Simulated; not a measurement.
# Si2Os2Nd, PBEsol with spin-orbit coupling: a self-consistent calculation at fixed positions

Program: an electronic-structure code (development build), plane waves with its own PAW datasets. The cell is a known structure type with other elements put in, at an estimated volume. It was generated, and needn't be a real material.

## Input

Lengths are in Å, energies in eV and positions fractional. Keys for the starting density, mixing and convergence are left out.

```yaml
crystal:
  lattice:
    - [0.0, 4.180886, 0.0]
    - [4.180886, 0.0, 0.0]
    - [2.090443, 2.090443, -4.917547]
  atoms:
    - { symbol: Si, position: [0.378, 0.378, 0.244] }
    - { symbol: Si, position: [0.622, 0.622, 0.756] }
    - { symbol: Os, position: [0.75, 0.25, 0.5], spin: 2, spin_axis: [0.36433, 0.36433, -0.85705] }
    - { symbol: Os, position: [0.25, 0.75, 0.5], spin: 2, spin_axis: [0.36433, 0.36433, -0.85705] }
    - { symbol: Nd, position: [0.0, 0.0, 0.0], spin: 3, spin_axis: [0.36433, 0.36433, -0.85705] }
kpoints:
  mp_grid: { grid: [5, 5, 4], shift: [0.5, 0.5, 0.5] }
magnetization:
  noncollinear: true
  spin_orbit: true
scf:
  occupations: { method: methfessel_paxton, width: 0.1901 }
hamiltonian:
  pseudopotentials: { kind: paw_fr }
  xc: pbesol
basis:
  ecutwfc: 420
```

## Result

- Free energy: -31048.4196 eV per cell, -6209.6839 eV per atom (its zero depends on the PAW datasets)
- Energy extrapolated to zero smearing: -31048.4200 eV per cell
- Valence electrons: 54
- k-points at the start of the run: 30
- Spin: spinor wavefunctions
- Total spin moment of the cell: about (0.2, 0.2, -3.0) μB

Electrons near each atom are the smooth valence density's integral over a sphere (radii in Å: Si 1.40, Os 1.40, Nd 1.40). The spheres may overlap, only waves up to 11 Å⁻¹ are summed, and the values aren't ionic charges. The spin moments are the program's own, under a smooth weight round each atom that overlaps its neighbours', so an atom can show some of a neighbour's spin and they needn't add up to the total.

| Atom | Electrons | Spin moment (x, y, z), μB |
|---|---|---|
| Si 1 | 3.99 | 0.00, 0.00, 0.00 |
| Si 2 | 3.99 | 0.00, 0.00, 0.00 |
| Os 3 | 15.02 | -0.01, -0.01, 0.06 |
| Os 4 | 15.02 | -0.01, -0.01, 0.06 |
| Nd 5 | 11.57 | 0.16, 0.16, -2.81 |

Long-wave Fourier components of the smooth valence density, as its integral over the cell times exp(-iG·r), in electrons:

| h k l | d, Å | Re | Im |
|---|---|---|---|
| 0 0 1 | 4.918 | -15.3 | 0.00 |
| 0 1 0 | 3.848 | 5.88 | 0.00 |
| 0 1 1 | 3.848 | 5.88 | 0.00 |
| 1 0 0 | 3.848 | 5.88 | 0.00 |
| 1 0 1 | 3.848 | 5.88 | 0.00 |
| 1 1 1 | 2.956 | -9.41 | 0.00 |
| 1 -1 0 | 2.956 | -9.42 | 0.00 |
| 0 1 2 | 2.580 | 6.12 | 0.00 |
| 0 1 -1 | 2.580 | 6.12 | 0.00 |
| 1 0 2 | 2.580 | 6.12 | 0.00 |
| 1 0 -1 | 2.580 | 6.12 | 0.00 |
| 1 1 0 | 2.534 | 19.9 | 0.00 |
| 1 1 2 | 2.534 | 19.9 | 0.00 |
| 1 -1 1 | 2.534 | 19.9 | 0.00 |

This state isn't known to be the ground state. An open f shell has many self-consistent states, and a run often ends in a higher one.
